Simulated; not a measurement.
# Cd3Pd, PBE with spin-orbit coupling: a self-consistent calculation at fixed positions

Program: an electronic-structure code (development build), plane waves with its own PAW datasets. The cell is a known structure type with other elements put in, at an estimated volume. It was generated, and needn't be a real material.

## Input

Lengths are in Å, energies in eV and positions fractional. Keys for the starting density, mixing and convergence are left out.

```yaml
crystal:
  lattice:
    - [0.0, 3.34514068, 3.34514068]
    - [3.34514068, 0.0, 3.34514068]
    - [3.34514068, 3.34514068, 0.0]
  atoms:
    - { symbol: Cd, position: [0.5, 0.5, 0.5] }
    - { symbol: Cd, position: [0.25, 0.25, 0.25] }
    - { symbol: Cd, position: [0.75, 0.75, 0.75] }
    - { symbol: Pd, position: [0.0, 0.0, 0.0], spin: 1, spin_axis: [0.0, 0.70711, 0.70711] }
kpoints:
  mp_grid: { grid: [5, 5, 5], shift: [0.0, 0.0, 0.0] }
magnetization:
  noncollinear: true
  spin_orbit: true
scf:
  occupations: { method: cold, width: 0.0436 }
hamiltonian:
  pseudopotentials: { kind: paw_fr }
  xc: pbe
basis:
  ecutwfc: 420
```

## Result

- Free energy: -31747.0682 eV per cell, -7936.7671 eV per atom (its zero depends on the PAW datasets)
- Energy extrapolated to zero smearing: -31747.0678 eV per cell
- Valence electrons: 78
- k-points at the start of the run: 27
- Spin: spinor wavefunctions, with every site's spin moment under 0.01 μB

Electrons near each atom are the smooth valence density's integral over a sphere (radii in Å: Cd 1.40, Pd 1.40). The spheres may overlap, only waves up to 11 Å⁻¹ are summed, and the values aren't ionic charges.

| Atom | Electrons |
|---|---|
| Cd 1 | 18.80 |
| Cd 2 | 18.80 |
| Cd 3 | 18.80 |
| Pd 4 | 17.22 |

Long-wave Fourier components of the smooth valence density, as its integral over the cell times exp(-iG·r), in electrons:

| h k l | d, Å | Re | Im |
|---|---|---|---|
| 0 0 1 | 3.863 | -1.72 | 0.00 |
| 0 1 0 | 3.863 | -1.72 | 0.00 |
| 1 0 0 | 3.863 | -1.72 | 0.00 |
| 1 1 1 | 3.863 | -1.72 | 0.00 |
| 0 1 1 | 3.345 | -1.75 | 0.00 |
| 1 0 1 | 3.345 | -1.75 | 0.00 |
| 1 1 0 | 3.345 | -1.75 | 0.00 |
| 1 2 1 | 2.365 | 42.4 | 0.00 |
| 2 1 1 | 2.365 | 42.4 | 0.00 |
| 0 1 -1 | 2.365 | 42.4 | 0.00 |
| 1 0 -1 | 2.365 | 42.4 | 0.00 |
| 1 1 2 | 2.365 | 42.4 | 0.00 |
| 1 -1 0 | 2.365 | 42.4 | 0.00 |
| 0 1 2 | 2.017 | -1.81 | 0.00 |

This state isn't known to be the ground state.
